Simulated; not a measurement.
# RhF6O2, a composed functional: a self-consistent calculation at fixed positions

Program: an electronic-structure code (development build), plane waves with its own PAW datasets. The cell is strained, with displaced atoms. It was generated, and needn't be a real material.

## Input

Lengths are in Å, energies in eV and positions fractional. Keys for the starting density, mixing and convergence are left out.

```yaml
crystal:
  lattice:
    - [4.979313, -0.012774, 0.000887]
    - [1.050363, 4.916785, 0.00037]
    - [0.028553, 1.004618, 4.926321]
  atoms:
    - { symbol: Rh, position: [0.004242, 0.025619, 0.979954] }
    - { symbol: F, position: [0.082636, 0.215251, 0.680882] }
    - { symbol: F, position: [0.889052, 0.785905, 0.34005] }
    - { symbol: O, position: [0.524228, 0.56577, 0.548052] }
    - { symbol: O, position: [0.422222, 0.409858, 0.454901] }
    - { symbol: F, position: [0.233844, 0.683117, 0.885046] }
    - { symbol: F, position: [0.799619, 0.299245, 0.10254] }
    - { symbol: F, position: [0.274975, 0.069279, 0.175682] }
    - { symbol: F, position: [0.671539, 0.978343, 0.801016] }
kpoints:
  mp_grid: { grid: [4, 4, 4], shift: [0.0, 0.5, 0.5] }
magnetization:
  spin_polarized: false
scf:
  occupations: { method: fermi_dirac, width: 0.0283 }
  lower_state_search: "off"
hamiltonian:
  pseudopotentials: { kind: paw }
  xc: { exchange: slater, correlation: lyp }
basis:
  ecutwfc: 420
```

## Result

- Free energy: -12019.2378 eV per cell, -1335.4709 eV per atom (its zero depends on the PAW datasets)
- Energy extrapolated to zero smearing: -12019.2150 eV per cell
- Valence electrons: 71
- k-points at the start of the run: 32
- Spin: not polarised

Electrons near each atom are the smooth valence density's integral over a sphere (radii in Å: Rh 1.40, F 0.96, O 0.95). The spheres may overlap, only waves up to 11 Å⁻¹ are summed, and the values aren't ionic charges.

| Atom | Electrons |
|---|---|
| Rh 1 | 17.84 |
| F 2 | 6.72 |
| F 3 | 6.51 |
| O 4 | 5.81 |
| O 5 | 5.82 |
| F 6 | 6.54 |
| F 7 | 6.68 |
| F 8 | 6.68 |
| F 9 | 6.55 |

Long-wave Fourier components of the smooth valence density, as its integral over the cell times exp(-iG·r), in electrons:

| h k l | d, Å | Re | Im |
|---|---|---|---|
| 0 0 1 | 4.926 | 12.4 | 2.92 |
| 1 0 0 | 4.869 | 13.0 | -1.92 |
| 0 1 0 | 4.820 | 14.7 | -4.75 |
| 1 1 0 | 3.853 | 16.8 | -1.59 |
| 0 1 1 | 3.852 | 18.6 | -1.68 |
| 1 0 -1 | 3.528 | 13.4 | -0.15 |
| 1 0 1 | 3.401 | 17.3 | -1.11 |
| 1 1 1 | 3.248 | 10.9 | -2.38 |
| 0 1 -1 | 3.145 | 18.0 | -4.48 |
| 1 -1 0 | 3.115 | 15.6 | 4.52 |
| 1 1 -1 | 2.859 | 12.2 | -7.07 |
| 1 -1 -1 | 2.835 | 7.61 | 3.49 |
| 1 -1 1 | 2.468 | -23.9 | -0.96 |
| 0 0 2 | 2.463 | 4.45 | 1.91 |

This state isn't known to be the ground state.
